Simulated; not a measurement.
# F6FeRe, r2SCAN with spin-orbit coupling: a self-consistent calculation at fixed positions

Program: an electronic-structure code (development build), plane waves with its own PAW datasets. The cell is a known structure type with other elements put in, then strained and with its atoms displaced. It was generated, and needn't be a real material.

## Input

Lengths are in Å, energies in eV and positions fractional. Keys for the starting density, mixing and convergence are left out.

```yaml
crystal:
  lattice:
    - [2.724505, 4.719885, -0.005982]
    - [-2.722825, 4.718915, 0.000376]
    - [-0.006118, -3.149096, 4.77215]
  atoms:
    - { symbol: F, position: [0.366211, 0.164245, 0.278058] }
    - { symbol: F, position: [0.74825, 0.326654, 0.256725] }
    - { symbol: F, position: [0.171587, 0.746957, 0.279285] }
    - { symbol: F, position: [0.636774, 0.825561, 0.727493] }
    - { symbol: F, position: [0.278216, 0.639207, 0.737713] }
    - { symbol: F, position: [0.816642, 0.254296, 0.719626] }
    - { symbol: Fe, position: [0.993038, 0.015171, 0.003418] }
    - { symbol: Re, position: [0.501702, 0.492332, 0.508617] }
kpoints:
  mp_grid: { grid: [4, 4, 4], shift: [0.5, 0.0, 0.5] }
magnetization:
  noncollinear: true
  spin_orbit: true
scf:
  occupations: { method: fermi_dirac }
hamiltonian:
  pseudopotentials: { kind: paw_fr }
  xc: r2scan
basis:
  ecutwfc: 500
```

## Result

- Free energy: -20196.2526 eV per cell, -2524.5316 eV per atom (its zero depends on the PAW datasets)
- Energy extrapolated to zero smearing: -20196.1329 eV per cell
- Valence electrons: 73
- k-points at the start of the run: 32
- Spin: spinor wavefunctions, with every site's spin moment under 0.01 μB

Electrons near each atom are the smooth valence density's integral over a sphere (radii in Å: F 0.96, Fe 1.40, Re 1.40). The spheres may overlap, only waves up to 11 Å⁻¹ are summed, and the values aren't ionic charges.

| Atom | Electrons |
|---|---|
| F 1 | 6.77 |
| F 2 | 6.75 |
| F 3 | 6.75 |
| F 4 | 6.76 |
| F 5 | 6.80 |
| F 6 | 6.81 |
| Fe 7 | 15.10 |
| Re 8 | 14.51 |

Long-wave Fourier components of the smooth valence density, as its integral over the cell times exp(-iG·r), in electrons:

| h k l | d, Å | Re | Im |
|---|---|---|---|
| 0 0 1 | 4.770 | -2.81 | 0.25 |
| 1 1 -1 | 4.484 | -0.65 | -1.53 |
| 0 1 0 | 4.482 | 1.29 | -2.32 |
| 1 0 0 | 4.478 | -1.50 | 1.09 |
| 1 0 -1 | 3.944 | 30.7 | 2.93 |
| 1 1 0 | 3.938 | 32.3 | 0.06 |
| 0 1 -1 | 3.936 | 30.7 | 1.56 |
| 1 1 -2 | 2.853 | 12.3 | 1.57 |
| 0 1 1 | 2.853 | 10.7 | -2.56 |
| 1 0 1 | 2.847 | 12.2 | -1.19 |
| 2 1 -1 | 2.725 | 5.36 | 1.59 |
| 1 2 -1 | 2.724 | 5.94 | -0.62 |
| 1 -1 0 | 2.724 | 4.12 | 2.06 |
| 1 0 -2 | 2.450 | 2.32 | -0.14 |

A later search on this cell and these settings reached a state 452 meV per atom lower, so the state above isn't the ground state.
